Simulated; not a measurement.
# N4Ni4, revPBE with spin-orbit coupling: a self-consistent calculation at fixed positions

Program: an electronic-structure code (development build), plane waves with its own PAW datasets. The cell is a known structure type with other elements put in, at an estimated volume. It was generated, and needn't be a real material.

## Input

Lengths are in Å, energies in eV and positions fractional. Keys for the starting density, mixing and convergence are left out.

```yaml
crystal:
  lattice:
    - [5.457125, 0.0, 0.0]
    - [0.0, 3.216503, 0.0]
    - [0.0, 0.0, 4.223612]
  atoms:
    - { symbol: "N", position: [0.181, 0.25, 0.128] }
    - { symbol: "N", position: [0.319, 0.75, 0.628] }
    - { symbol: "N", position: [0.681, 0.25, 0.372] }
    - { symbol: "N", position: [0.819, 0.75, 0.872] }
    - { symbol: Ni, position: [0.037, 0.25, 0.615], spin: 2, spin_axis: [0.67111, 0.54089, -0.50701] }
    - { symbol: Ni, position: [0.463, 0.75, 0.115], spin: 2, spin_axis: [0.67111, 0.54089, -0.50701] }
    - { symbol: Ni, position: [0.537, 0.25, 0.885], spin: 2, spin_axis: [0.67111, 0.54089, -0.50701] }
    - { symbol: Ni, position: [0.963, 0.75, 0.385], spin: 2, spin_axis: [0.67111, 0.54089, -0.50701] }
kpoints:
  mp_grid: { grid: [4, 6, 4], shift: [0.5, 0.5, 0.5] }
magnetization:
  noncollinear: true
  spin_orbit: true
scf:
  occupations: { method: fermi_dirac, width: 0.0264 }
hamiltonian:
  pseudopotentials: { kind: paw_fr }
  xc: revpbe
basis:
  ecutwfc: 420
```

## Result

- Free energy: -24899.4553 eV per cell, -3112.4319 eV per atom (its zero depends on the PAW datasets)
- Energy extrapolated to zero smearing: -24899.4446 eV per cell
- Valence electrons: 92
- k-points at the start of the run: 48
- Spin: spinor wavefunctions
- Total spin moment of the cell: about (0.0, 0.0, -0.1) μB

Electrons near each atom are the smooth valence density's integral over a sphere (radii in Å: N 1.02, Ni 1.38). The spheres may overlap, only waves up to 11 Å⁻¹ are summed, and the values aren't ionic charges. The spin moments are the program's own, under a smooth weight round each atom that overlaps its neighbours', so an atom can show some of a neighbour's spin and they needn't add up to the total.

| Atom | Electrons | Spin moment (x, y, z), μB |
|---|---|---|
| N 1 | 4.55 | 0.05, -0.01, 0.00 |
| N 2 | 4.55 | -0.05, 0.01, -0.01 |
| N 3 | 4.55 | -0.05, 0.01, -0.01 |
| N 4 | 4.55 | 0.05, -0.01, 0.00 |
| Ni 5 | 18.73 | 0.40, -0.04, 0.00 |
| Ni 6 | 18.73 | -0.39, 0.04, -0.05 |
| Ni 7 | 18.73 | -0.39, 0.04, -0.05 |
| Ni 8 | 18.73 | 0.40, -0.04, 0.00 |

Long-wave Fourier components of the smooth valence density, as its integral over the cell times exp(-iG·r), in electrons:

| h k l | d, Å | Re | Im |
|---|---|---|---|
| 1 0 1 | 3.340 | -37.3 | 0.00 |
| 1 0 -1 | 3.340 | -37.3 | 0.00 |
| 2 0 0 | 2.729 | 38.4 | 0.00 |
| 0 1 1 | 2.559 | 24.7 | 0.00 |
| 0 1 -1 | 2.559 | -24.7 | 0.00 |
| 1 1 1 | 2.317 | 1.84 | 0.00 |
| 1 1 -1 | 2.317 | 1.84 | 0.00 |
| 1 -1 1 | 2.317 | -1.84 | 0.00 |
| 1 -1 -1 | 2.317 | -1.84 | 0.00 |
| 2 0 1 | 2.292 | 8.36 | 0.00 |
| 2 0 -1 | 2.292 | -8.36 | 0.00 |
| 0 0 2 | 2.112 | 5.49 | 0.00 |
| 2 1 0 | 2.081 | -25.8 | 0.00 |
| 2 -1 0 | 2.081 | 25.8 | 0.00 |

This state isn't known to be the ground state.
